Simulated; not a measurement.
# IIr2Si2, a composed functional: a self-consistent calculation at fixed positions

Program: an electronic-structure code (development build), plane waves with its own PAW datasets. The cell is a known structure type with other elements put in, at an estimated volume. It was generated, and needn't be a real material.

## Input

Lengths are in Å, energies in eV and positions fractional. Keys for the starting density, mixing and convergence are left out.

```yaml
crystal:
  lattice:
    - [0.0, 4.30336, 0.0]
    - [4.30336, 0.0, 0.0]
    - [2.15168, 2.15168, -5.352411]
  atoms:
    - { symbol: I, position: [0.0, 0.0, 0.0] }
    - { symbol: Ir, position: [0.75, 0.25, 0.5] }
    - { symbol: Ir, position: [0.25, 0.75, 0.5] }
    - { symbol: Si, position: [0.3758, 0.3758, 0.2484] }
    - { symbol: Si, position: [0.6242, 0.6242, 0.7516] }
kpoints:
  mp_grid: { grid: [3, 3, 2], shift: [0, 0, 0] }
magnetization:
  spin_polarized: false
scf:
  occupations: { method: fermi_dirac, width: 0.0147 }
hamiltonian:
  pseudopotentials: { kind: paw }
  xc: { preset: r2scan0, exx: 0.354 }
basis:
  ecutwfc: 500
```

## Result

The hybrid ran on the mesh above. Its free energy and density were then corrected to a 5×5×4 mesh, by adding the change that an r2SCAN run showed between the two meshes.

- Free energy: -32691.6032 eV per cell, -6538.3206 eV per atom (its zero depends on the PAW datasets)
- Valence electrons: 59
- k-points at the start of the run: 8
- Spin: not polarised

Electrons near each atom are the smooth valence density's integral over a sphere (radii in Å: I 1.40, Ir 1.40, Si 1.40). The spheres may overlap, only waves up to 11 Å⁻¹ are summed, and the values aren't ionic charges.

| Atom | Electrons |
|---|---|
| I 1 | 15.00 |
| Ir 2 | 15.95 |
| Ir 3 | 15.95 |
| Si 4 | 3.31 |
| Si 5 | 3.31 |

Long-wave Fourier components of the smooth valence density, as its integral over the cell times exp(-iG·r), in electrons:

| h k l | d, Å | Re | Im |
|---|---|---|---|
| 0 0 1 | 5.352 | -14.3 | 0.00 |
| 0 1 0 | 3.993 | 9.71 | 0.00 |
| 0 1 1 | 3.993 | 9.71 | 0.00 |
| 1 0 0 | 3.993 | 9.71 | 0.00 |
| 1 0 1 | 3.993 | 9.71 | 0.00 |
| 1 1 1 | 3.043 | -8.04 | 0.00 |
| 1 -1 0 | 3.043 | -8.02 | 0.00 |
| 0 1 2 | 2.747 | 10.4 | 0.00 |
| 0 1 -1 | 2.747 | 10.4 | 0.00 |
| 1 0 2 | 2.747 | 10.4 | 0.00 |
| 1 0 -1 | 2.747 | 10.4 | 0.00 |
| 0 0 2 | 2.676 | 25.4 | 0.00 |
| 1 1 0 | 2.645 | 26.3 | 0.00 |
| 1 1 2 | 2.645 | 26.3 | 0.00 |

This state isn't known to be the ground state.
